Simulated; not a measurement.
# Tl3Y3Mg3, r2SCAN with spin-orbit coupling: a self-consistent calculation at fixed positions

Program: an electronic-structure code (development build), plane waves with its own PAW datasets. The cell is strained, with displaced atoms. It was generated, and needn't be a real material.

## Input

Lengths are in Å, energies in eV and positions fractional. Keys for the starting density, mixing and convergence are left out.

```yaml
crystal:
  lattice:
    - [3.805988, 6.516034, -0.039678]
    - [-3.701133, 6.455496, 0.035383]
    - [-0.045992, -0.001519, 4.578396]
  atoms:
    - { symbol: Tl, position: [0.370449, 0.311878, 0.516612] }
    - { symbol: Tl, position: [0.707696, 0.65842, 0.575695] }
    - { symbol: "Y", position: [0.571758, 0.430511, 0.964803] }
    - { symbol: "Y", position: [0.379287, 0.017012, 0.080032] }
    - { symbol: "Y", position: [0.00498, 0.570068, 0.010393] }
    - { symbol: Tl, position: [0.067722, 0.969073, 0.997853] }
    - { symbol: Mg, position: [0.291369, 0.711519, 0.508768] }
    - { symbol: Mg, position: [0.773309, 0.96253, 0.559148] }
    - { symbol: Mg, position: [0.999468, 0.205725, 0.448576] }
kpoints:
  mp_grid: { grid: [3, 3, 4], shift: [0.0, 0.0, 0.5] }
magnetization:
  noncollinear: true
  spin_orbit: true
scf:
  occupations: { method: gaussian, width: 0.0176 }
hamiltonian:
  pseudopotentials: { kind: paw_fr }
  xc: r2scan
basis:
  ecutwfc: 500
```

## Result

- Free energy: -51623.0945 eV per cell, -5735.8994 eV per atom (its zero depends on the PAW datasets)
- Energy extrapolated to zero smearing: -51623.0943 eV per cell
- Valence electrons: 102
- k-points at the start of the run: 18
- Spin: spinor wavefunctions, with every site's spin moment under 0.01 μB

Electrons near each atom are the smooth valence density's integral over a sphere (radii in Å: Tl 1.40, Y 1.40, Mg 1.40). The spheres may overlap, only waves up to 11 Å⁻¹ are summed, and the values aren't ionic charges.

| Atom | Electrons |
|---|---|
| Tl 1 | 11.62 |
| Tl 2 | 11.65 |
| Y 3 | 8.81 |
| Y 4 | 8.94 |
| Y 5 | 8.80 |
| Tl 6 | 11.68 |
| Mg 7 | 9.05 |
| Mg 8 | 9.01 |
| Mg 9 | 9.01 |

Long-wave Fourier components of the smooth valence density, as the integral over the cell of the density times exp(-iG·r), in electrons:

| h k l | d, Å | Re | Im |
|---|---|---|---|
| 1 0 0 | 6.542 | 1.87 | -4.32 |
| 1 1 0 | 6.485 | 3.29 | -2.08 |
| 0 1 0 | 6.451 | 2.36 | 2.46 |
| 0 0 1 | 4.578 | -11.0 | 4.00 |
| 1 0 -1 | 3.782 | 14.3 | -2.64 |
| 2 1 0 | 3.773 | 4.41 | -13.9 |
| 0 1 1 | 3.764 | -2.84 | -4.00 |
| 1 -1 0 | 3.753 | 15.5 | -4.90 |
| 1 1 -1 | 3.741 | 8.53 | -5.60 |
| 1 1 1 | 3.739 | -0.97 | -3.68 |
| 1 2 0 | 3.720 | 7.32 | -1.64 |
| 1 0 1 | 3.720 | -2.42 | -8.85 |
| 0 1 -1 | 3.704 | 8.14 | 4.91 |
| 2 0 0 | 3.271 | 1.35 | 4.80 |

This state isn't known to be the ground state.
